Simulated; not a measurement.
# Ba6N4Ge4, PBE: a self-consistent calculation at fixed positions

Program: an electronic-structure code (development build), plane waves with its own PAW datasets. The cell is strained, with displaced atoms. It was generated, and needn't be a real material.

## Input

Lengths are in Å, energies in eV and positions fractional. Keys for the starting density, mixing and convergence are left out.

```yaml
crystal:
  lattice:
    - [9.404636, -0.118639, 0.133928]
    - [-0.049907, 4.001324, 0.06886]
    - [-3.829578, 0.208019, 9.374275]
  atoms:
    - { symbol: Ba, position: [0.030806, 0.228532, 0.175784] }
    - { symbol: Ba, position: [0.976577, 0.778567, 0.824031] }
    - { symbol: "N", position: [0.083086, 0.25737, 0.673755] }
    - { symbol: "N", position: [0.921863, 0.772434, 0.318544] }
    - { symbol: "N", position: [0.172928, 0.275847, 0.001662] }
    - { symbol: "N", position: [0.814373, 0.717183, 0.995135] }
    - { symbol: Ge, position: [0.245697, 0.236633, 0.845283] }
    - { symbol: Ge, position: [0.764414, 0.743893, 0.156207] }
    - { symbol: Ge, position: [0.432772, 0.260671, 0.444554] }
    - { symbol: Ge, position: [0.576531, 0.751547, 0.557969] }
    - { symbol: Ba, position: [0.614365, 0.246235, 0.862282] }
    - { symbol: Ba, position: [0.384807, 0.734078, 0.145817] }
    - { symbol: Ba, position: [0.811367, 0.272839, 0.436572] }
    - { symbol: Ba, position: [0.181477, 0.7556, 0.551248] }
kpoints:
  mp_grid: { grid: [2, 5, 2], shift: [0.0, 0.0, 0.5] }
magnetization:
  spin_polarized: false
scf:
  occupations: { method: fermi_dirac }
  lower_state_search: "off"
hamiltonian:
  pseudopotentials: { kind: paw }
  xc: pbe
basis:
  ecutwfc: 420
```

## Result

- Free energy: -54420.9488 eV per cell, -3887.2106 eV per atom (its zero depends on the PAW datasets)
- Energy extrapolated to zero smearing: -54420.8997 eV per cell
- Valence electrons: 136
- k-points at the start of the run: 10
- Spin: not polarised

Electrons near each atom are the smooth valence density's integral over a sphere (radii in Å: Ba 1.40, N 1.02, Ge 1.40). The spheres may overlap, only waves up to 11 Å⁻¹ are summed, and the values aren't ionic charges.

| Atom | Electrons |
|---|---|
| Ba 1 | 7.48 |
| Ba 2 | 7.46 |
| N 3 | 4.82 |
| N 4 | 4.91 |
| N 5 | 4.75 |
| N 6 | 4.80 |
| Ge 7 | 13.44 |
| Ge 8 | 13.76 |
| Ge 9 | 12.97 |
| Ge 10 | 12.96 |
| Ba 11 | 7.39 |
| Ba 12 | 7.40 |
| Ba 13 | 7.44 |
| Ba 14 | 7.45 |

Long-wave Fourier components of the smooth valence density, as its integral over the cell times exp(-iG·r), in electrons:

| h k l | d, Å | Re | Im |
|---|---|---|---|
| 0 0 1 | 9.424 | -2.18 | -0.77 |
| 1 0 0 | 8.757 | 1.17 | 0.41 |
| 1 0 -1 | 8.040 | 0.77 | 0.41 |
| 1 0 1 | 5.493 | 32.3 | -1.00 |
| 1 0 -2 | 4.974 | -27.0 | 1.05 |
| 0 0 2 | 4.712 | 12.0 | 0.56 |
| 2 0 -1 | 4.675 | -44.6 | 1.37 |
| 2 0 0 | 4.378 | -4.83 | -0.86 |
| 2 0 -2 | 4.020 | 12.0 | -2.24 |
| 0 1 0 | 3.999 | -0.60 | -0.03 |
| 0 1 1 | 3.728 | 12.8 | 1.39 |
| 1 -1 0 | 3.652 | 30.5 | -2.10 |
| 1 -1 -1 | 3.638 | 11.6 | 0.00 |
| 0 1 -1 | 3.636 | -12.5 | -1.89 |

This state isn't known to be the ground state.
